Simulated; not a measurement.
# VF6Cs2Tl, r2SCAN +U: a self-consistent calculation at fixed positions

Program: an electronic-structure code (development build), plane waves with its own PAW datasets. The cell is disordered. It was generated, and needn't be a real material.

## Input

Lengths are in Å, energies in eV and positions fractional. Keys for the starting density, mixing and convergence are left out.

```yaml
crystal:
  lattice:
    - [4.883773, 0.398464, -0.394965]
    - [-0.497612, 7.46147, 1.97872]
    - [-0.857257, -0.234895, 5.609374]
  atoms:
    - { symbol: V, position: [0.485717, 0.402108, 0.241615] }
    - { symbol: F, position: [0.322647, 0.725334, 0.857153] }
    - { symbol: F, position: [0.117334, 0.589808, 0.376142] }
    - { symbol: F, position: [0.905098, 0.233664, 0.45749] }
    - { symbol: F, position: [0.230573, 0.124765, 0.527836] }
    - { symbol: F, position: [0.657282, 0.805382, 0.044876] }
    - { symbol: F, position: [0.956626, 0.427309, 0.236794] }
    - { symbol: Cs, position: [0.74663, 0.779189, 0.571077] }
    - { symbol: Cs, position: [0.970255, 0.126873, 0.012905] }
    - { symbol: Tl, position: [0.38942, 0.406732, 0.720133] }
kpoints:
  mp_grid: { grid: [4, 3, 4], shift: [0.0, 0.5, 0.5] }
magnetization:
  spin_polarized: false
scf:
  occupations: { method: gaussian, width: 0.1783 }
  lower_state_search: "off"
hamiltonian:
  pseudopotentials: { kind: paw }
  xc: r2scan
  hubbard:
    projectors: all-electron-ortho-atomic
    sites: [{ species: V, l: d, u_eff: 6.07 }]
basis:
  ecutwfc: 500
```

## Result

- Free energy: -30595.4498 eV per cell, -3059.5450 eV per atom (its zero depends on the PAW datasets)
- Energy extrapolated to zero smearing: -30595.3783 eV per cell
- Valence electrons: 86
- k-points at the start of the run: 24
- Spin: not polarised

Electrons near each atom are the smooth valence density's integral over a sphere (radii in Å: V 1.40, F 0.96, Cs 1.40, Tl 1.40). The spheres may overlap, only waves up to 11 Å⁻¹ are summed, and the values aren't ionic charges.

| Atom | Electrons |
|---|---|
| V 1 | 11.47 |
| F 2 | 6.60 |
| F 3 | 6.68 |
| F 4 | 6.67 |
| F 5 | 6.66 |
| F 6 | 6.62 |
| F 7 | 6.71 |
| Cs 8 | 6.70 |
| Cs 9 | 6.70 |
| Tl 10 | 11.25 |

Eigenvalues of the Hubbard occupation matrices (for one spin):

- V 1 3d: 0.02 0.02 0.05 0.68 0.98

Long-wave Fourier components of the smooth valence density, as its integral over the cell times exp(-iG·r), in electrons:

| h k l | d, Å | Re | Im |
|---|---|---|---|
| 0 1 0 | 7.533 | -17.7 | -8.72 |
| 0 0 1 | 5.379 | -7.19 | -6.87 |
| 0 1 1 | 4.941 | -4.24 | 18.9 |
| 1 0 0 | 4.776 | -1.97 | -6.32 |
| 1 1 0 | 4.124 | 3.02 | 1.92 |
| 1 0 -1 | 4.085 | -17.2 | 14.0 |
| 0 1 -1 | 3.971 | 10.4 | 0.89 |
| 1 -1 0 | 3.949 | 12.6 | 12.9 |
| 1 -1 -1 | 3.807 | 2.81 | -1.29 |
| 0 2 0 | 3.766 | -8.05 | 8.01 |
| 0 2 1 | 3.479 | 3.37 | -0.68 |
| 1 1 -1 | 3.408 | 6.31 | -5.00 |
| 1 0 1 | 3.213 | 0.29 | -2.83 |
| 1 1 1 | 3.152 | 3.11 | 2.16 |

This state isn't known to be the ground state.
